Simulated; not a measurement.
# K2LiCrF6, PBEsol +U: a self-consistent calculation at fixed positions

Program: an electronic-structure code (development build), plane waves with its own PAW datasets. The cell is a known structure type with other elements put in, at an estimated volume. It was generated, and needn't be a real material.

## Input

Lengths are in Å, energies in eV and positions fractional. Keys for the starting density, mixing and convergence are left out.

```yaml
crystal:
  lattice:
    - [0.0, 3.86264866, 3.86264866]
    - [3.86264866, 0.0, 3.86264866]
    - [3.86264866, 3.86264866, 0.0]
  atoms:
    - { symbol: K, position: [0.25, 0.25, 0.25] }
    - { symbol: K, position: [0.75, 0.75, 0.75] }
    - { symbol: Li, position: [0.5, 0.5, 0.5] }
    - { symbol: Cr, position: [0.0, 0.0, 0.0], spin: 3.0 }
    - { symbol: F, position: [0.7689, 0.2311, 0.2311] }
    - { symbol: F, position: [0.2311, 0.7689, 0.2311] }
    - { symbol: F, position: [0.2311, 0.7689, 0.7689] }
    - { symbol: F, position: [0.7689, 0.2311, 0.7689] }
    - { symbol: F, position: [0.2311, 0.2311, 0.7689] }
    - { symbol: F, position: [0.7689, 0.7689, 0.2311] }
kpoints:
  mp_grid: { grid: [4, 4, 4], shift: [0.0, 0.0, 0.0] }
magnetization:
  spin_polarized: true
scf:
  occupations: { method: fermi_dirac }
  lower_state_search: "off"
hamiltonian:
  pseudopotentials: { kind: paw }
  xc: pbesol
  hubbard:
    projectors: all-electron-ortho-atomic
    sites: [{ species: Cr, l: d, u_eff: 3.28 }]
basis:
  ecutwfc: 420
```

## Result

- Free energy: -11395.8069 eV per cell, -1139.5807 eV per atom (its zero depends on the PAW datasets)
- Energy extrapolated to zero smearing: -11395.8069 eV per cell
- Valence electrons: 77
- k-points at the start of the run: 8
- Spin: collinear
- Total spin moment of the cell: about 3.0 μB

Electrons near each atom are the smooth valence density's integral over a sphere (radii in Å: K 1.40, Li 1.40, Cr 1.40, F 0.96). The spheres may overlap, only waves up to 11 Å⁻¹ are summed, and the values aren't ionic charges. The spin moments are the program's own, from other spheres that don't overlap.

| Atom | Electrons | Spin moment, μB |
|---|---|---|
| K 1 | 7.89 | 0.00 |
| K 2 | 7.89 | 0.00 |
| Li 3 | 3.18 | 0.00 |
| Cr 4 | 16.17 | 2.22 |
| F 5 | 6.79 | 0.02 |
| F 6 | 6.79 | 0.02 |
| F 7 | 6.79 | 0.02 |
| F 8 | 6.79 | 0.02 |
| F 9 | 6.79 | 0.02 |
| F 10 | 6.79 | 0.02 |

Eigenvalues of the Hubbard occupation matrices (spin up; spin down):

- Cr 4 3d: 0.27 0.27 0.98 0.98 0.98; 0.11 0.11 0.11 0.22 0.22

Long-wave Fourier components of the smooth valence density, as its integral over the cell times exp(-iG·r), in electrons:

| h k l | d, Å | Re | Im |
|---|---|---|---|
| 0 0 1 | 4.460 | 13.5 | 0.00 |
| 0 1 0 | 4.460 | 13.5 | 0.00 |
| 1 0 0 | 4.460 | 13.5 | 0.00 |
| 1 1 1 | 4.460 | 13.5 | 0.00 |
| 0 1 1 | 3.863 | 12.9 | 0.00 |
| 1 0 1 | 3.863 | 12.9 | 0.00 |
| 1 1 0 | 3.863 | 12.9 | 0.00 |
| 0 1 -1 | 2.731 | 9.80 | 0.00 |
| 1 0 -1 | 2.731 | 9.80 | 0.00 |
| 1 1 2 | 2.731 | 9.80 | 0.00 |
| 1 2 1 | 2.731 | 9.80 | 0.00 |
| 1 -1 0 | 2.731 | 9.80 | 0.00 |
| 2 1 1 | 2.731 | 9.80 | 0.00 |
| 0 1 2 | 2.329 | 5.04 | 0.00 |

This state isn't known to be the ground state.
